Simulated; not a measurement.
# Cd3Au3Pr3, PBE: a self-consistent calculation at fixed positions

Program: an electronic-structure code (development build), plane waves with its own PAW datasets. The cell is a known structure type with other elements put in, then strained and with its atoms displaced. It was generated, and needn't be a real material.

## Input

Lengths are in Å, energies in eV and positions fractional. Keys for the starting density, mixing and convergence are left out.

```yaml
crystal:
  lattice:
    - [3.865017, 6.731716, -0.007021]
    - [-3.822623, 6.70724, 0.001258]
    - [-0.004379, -0.00176, 4.082579]
  atoms:
    - { symbol: Cd, position: [0.758435, 0.265287, 0.511472] }
    - { symbol: Cd, position: [0.255875, 0.975099, 0.457206] }
    - { symbol: Cd, position: [0.000304, 0.73661, 0.564104] }
    - { symbol: Au, position: [0.990491, 0.044743, 0.976061] }
    - { symbol: Pr, position: [0.428717, 0.595518, 0.007689] }
    - { symbol: Pr, position: [0.564334, 0.999471, 0.055078] }
    - { symbol: Pr, position: [0.026133, 0.394641, 0.97488] }
    - { symbol: Au, position: [0.672836, 0.669453, 0.528912] }
    - { symbol: Au, position: [0.329398, 0.36748, 0.562223] }
kpoints:
  mp_grid: { grid: [3, 3, 5], shift: [0.0, 0.5, 0.5] }
magnetization:
  spin_polarized: false
scf:
  occupations: { method: fermi_dirac }
  lower_state_search: "off"
hamiltonian:
  pseudopotentials: { kind: paw }
  xc: pbe
basis:
  ecutwfc: 420
```

## Result

- Free energy: -85017.6843 eV per cell, -9446.4094 eV per atom (its zero depends on the PAW datasets)
- Energy extrapolated to zero smearing: -85016.9962 eV per cell
- Valence electrons: 156
- k-points at the start of the run: 23
- Spin: not polarised

Electrons near each atom are the smooth valence density's integral over a sphere (radii in Å: Cd 1.40, Au 1.40, Pr 1.40). The spheres may overlap, only waves up to 11 Å⁻¹ are summed, and the values aren't ionic charges.

| Atom | Electrons |
|---|---|
| Cd 1 | 18.92 |
| Cd 2 | 18.93 |
| Cd 3 | 18.84 |
| Au 4 | 17.99 |
| Pr 5 | 10.46 |
| Pr 6 | 10.41 |
| Pr 7 | 10.49 |
| Au 8 | 17.99 |
| Au 9 | 17.98 |

Long-wave Fourier components of the smooth valence density, as its integral over the cell times exp(-iG·r), in electrons:

| h k l | d, Å | Re | Im |
|---|---|---|---|
| 1 1 0 | 6.719 | 11.8 | -7.13 |
| 1 0 0 | 6.691 | 10.6 | -1.09 |
| 0 1 0 | 6.655 | 4.82 | -0.07 |
| 0 0 1 | 4.083 | -35.9 | 11.7 |
| 2 1 0 | 3.881 | 19.1 | 13.5 |
| 1 2 0 | 3.860 | 15.0 | -31.0 |
| 1 -1 0 | 3.844 | 12.9 | -8.64 |
| 1 1 -1 | 3.490 | 14.2 | -2.44 |
| 1 0 -1 | 3.489 | 7.62 | -9.88 |
| 1 1 1 | 3.488 | -6.84 | -2.57 |
| 0 1 1 | 3.482 | 9.98 | -17.3 |
| 1 0 1 | 3.482 | 3.93 | 5.96 |
| 0 1 -1 | 3.478 | 12.1 | 2.69 |
| 2 2 0 | 3.360 | -3.90 | -12.9 |

This state isn't known to be the ground state.
